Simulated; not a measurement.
# Cu4Te8Ir4, a composed functional: a self-consistent calculation at fixed positions

Program: an electronic-structure code (development build), plane waves with its own PAW datasets. The cell is a known structure type with other elements put in, at an estimated volume. It was generated, and needn't be a real material.

## Input

Lengths are in Å, energies in eV and positions fractional. Keys for the starting density, mixing and convergence are left out.

```yaml
crystal:
  lattice:
    - [7.906436, 0.0, 0.0]
    - [0.0, 4.669013, 0.0]
    - [-2.688861, 0.0, 10.484919]
  atoms:
    - { symbol: Cu, position: [0.5369, 0.1431, 0.2492] }
    - { symbol: Cu, position: [0.9631, 0.6431, 0.2508] }
    - { symbol: Cu, position: [0.4631, 0.8569, 0.7508] }
    - { symbol: Cu, position: [0.0369, 0.3569, 0.7492] }
    - { symbol: Te, position: [0.936, 0.2836, 0.3573] }
    - { symbol: Te, position: [0.564, 0.7836, 0.1427] }
    - { symbol: Te, position: [0.064, 0.7164, 0.6427] }
    - { symbol: Te, position: [0.436, 0.2164, 0.8573] }
    - { symbol: Ir, position: [0.295, 0.8936, 0.3872] }
    - { symbol: Ir, position: [0.205, 0.3936, 0.1128] }
    - { symbol: Ir, position: [0.705, 0.1064, 0.6128] }
    - { symbol: Ir, position: [0.795, 0.6064, 0.8872] }
    - { symbol: Te, position: [0.6351, 0.4997, 0.3603] }
    - { symbol: Te, position: [0.8649, 0.9997, 0.1397] }
    - { symbol: Te, position: [0.3649, 0.5003, 0.6397] }
    - { symbol: Te, position: [0.1351, 0.0003, 0.8603] }
kpoints:
  mp_grid: { grid: [3, 4, 2], shift: [0.5, 0.0, 0.0] }
magnetization:
  spin_polarized: false
scf:
  occupations: { method: fermi_dirac }
  lower_state_search: "off"
hamiltonian:
  pseudopotentials: { kind: paw }
  xc: { exchange: { pbe: 0.9, rpw86: 0.1 }, correlation: pbesol }
basis:
  ecutwfc: 420
```

## Result

- Free energy: -130296.1647 eV per cell, -8143.5103 eV per atom (its zero depends on the PAW datasets)
- Energy extrapolated to zero smearing: -130295.7965 eV per cell
- Valence electrons: 272
- k-points at the start of the run: 12
- Spin: not polarised

Electrons near each atom are the smooth valence density's integral over a sphere (radii in Å: Cu 1.40, Te 1.40, Ir 1.40). The spheres may overlap, only waves up to 11 Å⁻¹ are summed, and the values aren't ionic charges.

| Atom | Electrons |
|---|---|
| Cu 1 | 19.47 |
| Cu 2 | 19.47 |
| Cu 3 | 19.47 |
| Cu 4 | 19.47 |
| Te 5 | 14.55 |
| Te 6 | 14.55 |
| Te 7 | 14.55 |
| Te 8 | 14.55 |
| Ir 9 | 15.42 |
| Ir 10 | 15.42 |
| Ir 11 | 15.42 |
| Ir 12 | 15.42 |
| Te 13 | 14.50 |
| Te 14 | 14.50 |
| Te 15 | 14.50 |
| Te 16 | 14.50 |

Long-wave Fourier components of the smooth valence density, as its integral over the cell times exp(-iG·r), in electrons:

| h k l | d, Å | Re | Im |
|---|---|---|---|
| 1 0 -1 | 7.078 | -24.3 | 0.00 |
| 1 0 1 | 5.561 | 30.6 | 0.00 |
| 0 0 2 | 5.242 | -81.3 | 0.00 |
| 0 1 1 | 4.265 | 6.06 | 0.00 |
| 0 1 -1 | 4.265 | 6.06 | 0.00 |
| 1 1 0 | 3.987 | -28.6 | 0.00 |
| 1 -1 0 | 3.987 | -28.6 | 0.00 |
| 1 1 -1 | 3.897 | -44.6 | 0.00 |
| 1 -1 -1 | 3.897 | 44.6 | 0.00 |
| 2 0 0 | 3.829 | 41.5 | 0.00 |
| 1 1 1 | 3.576 | -18.7 | 0.00 |
| 1 -1 1 | 3.576 | 18.7 | 0.00 |
| 2 0 -2 | 3.539 | -53.9 | 0.00 |
| 1 0 -3 | 3.528 | 33.8 | 0.00 |

This state isn't known to be the ground state.
